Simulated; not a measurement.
# Li4Ga4S8, PBE: a self-consistent calculation at fixed positions

Program: an electronic-structure code (development build), plane waves with its own PAW datasets. The cell is strained, with displaced atoms. It was generated, and needn't be a real material.

## Input

Lengths are in Å, energies in eV and positions fractional. Keys for the starting density, mixing and convergence are left out.

```yaml
crystal:
  lattice:
    - [6.627706, -0.023128, 0.007572]
    - [-0.027928, 7.879911, -0.018478]
    - [0.007245, -0.014643, 6.407618]
  atoms:
    - { symbol: Li, position: [0.405582, 0.15611, 0.117149] }
    - { symbol: Li, position: [0.561409, 0.865793, 0.641169] }
    - { symbol: Li, position: [0.066487, 0.639286, 0.630616] }
    - { symbol: Li, position: [0.902315, 0.34158, 0.135741] }
    - { symbol: Ga, position: [0.050418, 0.130281, 0.632106] }
    - { symbol: Ga, position: [0.958614, 0.883279, 0.123693] }
    - { symbol: Ga, position: [0.440664, 0.603925, 0.109206] }
    - { symbol: Ga, position: [0.578453, 0.355909, 0.611775] }
    - { symbol: S, position: [0.116351, 0.632034, 0.005125] }
    - { symbol: S, position: [0.935851, 0.351565, 0.507082] }
    - { symbol: S, position: [0.4036, 0.131354, 0.497232] }
    - { symbol: S, position: [0.60966, 0.879476, 0.006807] }
    - { symbol: S, position: [0.049104, 0.109286, 0.961276] }
    - { symbol: S, position: [0.95536, 0.88795, 0.495272] }
    - { symbol: S, position: [0.426442, 0.592673, 0.463887] }
    - { symbol: S, position: [0.576303, 0.380046, 0.004269] }
kpoints:
  mp_grid: { grid: [3, 3, 3], shift: [0.0, 0.0, 0.0] }
magnetization:
  spin_polarized: false
scf:
  occupations: { method: fermi_dirac }
  lower_state_search: "off"
hamiltonian:
  pseudopotentials: { kind: paw }
  xc: pbe
basis:
  ecutwfc: 420
```

## Result

- Free energy: -23181.9068 eV per cell, -1448.8692 eV per atom (its zero depends on the PAW datasets)
- Energy extrapolated to zero smearing: -23181.9068 eV per cell
- Valence electrons: 112
- k-points at the start of the run: 14
- Spin: not polarised

Electrons near each atom are the smooth valence density's integral over a sphere (radii in Å: Li 1.40, Ga 1.40, S 1.32). The spheres may overlap, only waves up to 11 Å⁻¹ are summed, and the values aren't ionic charges.

| Atom | Electrons |
|---|---|
| Li 1 | 2.89 |
| Li 2 | 2.68 |
| Li 3 | 2.83 |
| Li 4 | 2.89 |
| Ga 5 | 12.70 |
| Ga 6 | 12.21 |
| Ga 7 | 12.40 |
| Ga 8 | 12.07 |
| S 9 | 5.37 |
| S 10 | 5.51 |
| S 11 | 5.39 |
| S 12 | 5.30 |
| S 13 | 5.62 |
| S 14 | 5.44 |
| S 15 | 5.38 |
| S 16 | 5.52 |

Long-wave Fourier components of the smooth valence density, as the integral over the cell of the density times exp(-iG·r), in electrons:

| h k l | d, Å | Re | Im |
|---|---|---|---|
| 0 1 0 | 7.880 | 0.86 | -4.50 |
| 1 0 0 | 6.628 | 2.10 | -0.53 |
| 0 0 1 | 6.408 | 0.75 | 0.31 |
| 1 -1 0 | 5.090 | 24.6 | -0.06 |
| 1 1 0 | 5.055 | 30.3 | 1.91 |
| 0 1 -1 | 4.983 | -17.5 | 16.9 |
| 0 1 1 | 4.960 | 16.5 | 22.2 |
| 1 0 1 | 4.612 | -2.33 | 1.82 |
| 1 0 -1 | 4.601 | 0.30 | -2.99 |
| 1 -1 1 | 3.995 | 6.30 | 5.32 |
| 1 -1 -1 | 3.976 | -1.23 | 9.63 |
| 1 1 -1 | 3.971 | -5.36 | 8.88 |
| 1 1 1 | 3.966 | 10.0 | 5.13 |
| 0 2 0 | 3.940 | -0.12 | 0.23 |

This state isn't known to be the ground state.
